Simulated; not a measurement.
# HSiGaCa, PBE: a self-consistent calculation at fixed positions

Program: an electronic-structure code (development build), plane waves with its own PAW datasets. The cell is a slab in vacuum. It was generated, and needn't be a real material.

## Input

Lengths are in Å, energies in eV and positions fractional. Keys for the starting density, mixing and convergence are left out.

```yaml
crystal:
  lattice:
    - [4.074644, 0.0, 0.0]
    - [-2.069856, 3.492449, 0.0]
    - [0.0, 0.0, 12.885251]
  atoms:
    - { symbol: H, position: [0.66337, 0.349201, 0.070743] }
    - { symbol: Si, position: [0.317914, 0.688024, 0.257088] }
    - { symbol: Ga, position: [0.66685, 0.374021, 0.299216] }
    - { symbol: Ca, position: [0.994817, 0.001143, 0.093737] }
kpoints:
  mp_grid: { grid: [5, 5, 1], shift: [0.5, 0.0, 0.0] }
magnetization:
  spin_polarized: false
scf:
  occupations: { method: fermi_dirac }
  lower_state_search: "off"
hamiltonian:
  pseudopotentials: { kind: paw }
  xc: pbe
basis:
  ecutwfc: 420
```

## Result

- Free energy: -6251.8326 eV per cell, -1562.9581 eV per atom (its zero depends on the PAW datasets)
- Energy extrapolated to zero smearing: -6251.8227 eV per cell
- Valence electrons: 28
- k-points at the start of the run: 13
- Spin: not polarised

Electrons near each atom are the smooth valence density's integral over a sphere (radii in Å: H 0.66, Si 1.40, Ga 1.40, Ca 1.40). The spheres may overlap, only waves up to 11 Å⁻¹ are summed, and the values aren't ionic charges.

| Atom | Electrons |
|---|---|
| H 1 | 0.63 |
| Si 2 | 3.37 |
| Ga 3 | 12.09 |
| Ca 4 | 8.39 |

Long-wave Fourier components of the smooth valence density, as its integral over the cell times exp(-iG·r), in electrons:

| h k l | d, Å | Re | Im |
|---|---|---|---|
| 0 0 1 | 12.885 | 4.74 | -21.7 |
| 0 0 2 | 6.443 | -8.95 | -1.54 |
| 0 0 3 | 4.295 | 7.51 | 0.62 |
| 1 -1 0 | 3.534 | 2.16 | -8.83 |
| 1 0 0 | 3.505 | 0.23 | 7.94 |
| 0 1 0 | 3.492 | -1.77 | -6.22 |
| 1 -1 1 | 3.408 | -2.36 | 2.38 |
| 1 -1 -1 | 3.408 | 13.5 | 1.96 |
| 1 0 1 | 3.382 | 13.0 | 0.38 |
| 1 0 -1 | 3.382 | -0.88 | -3.52 |
| 0 1 1 | 3.371 | 1.18 | 5.08 |
| 0 1 -1 | 3.371 | 12.0 | -2.50 |
| 0 0 4 | 3.221 | 0.00 | -14.2 |
| 1 -1 2 | 3.098 | 9.48 | -0.58 |

This state isn't known to be the ground state.
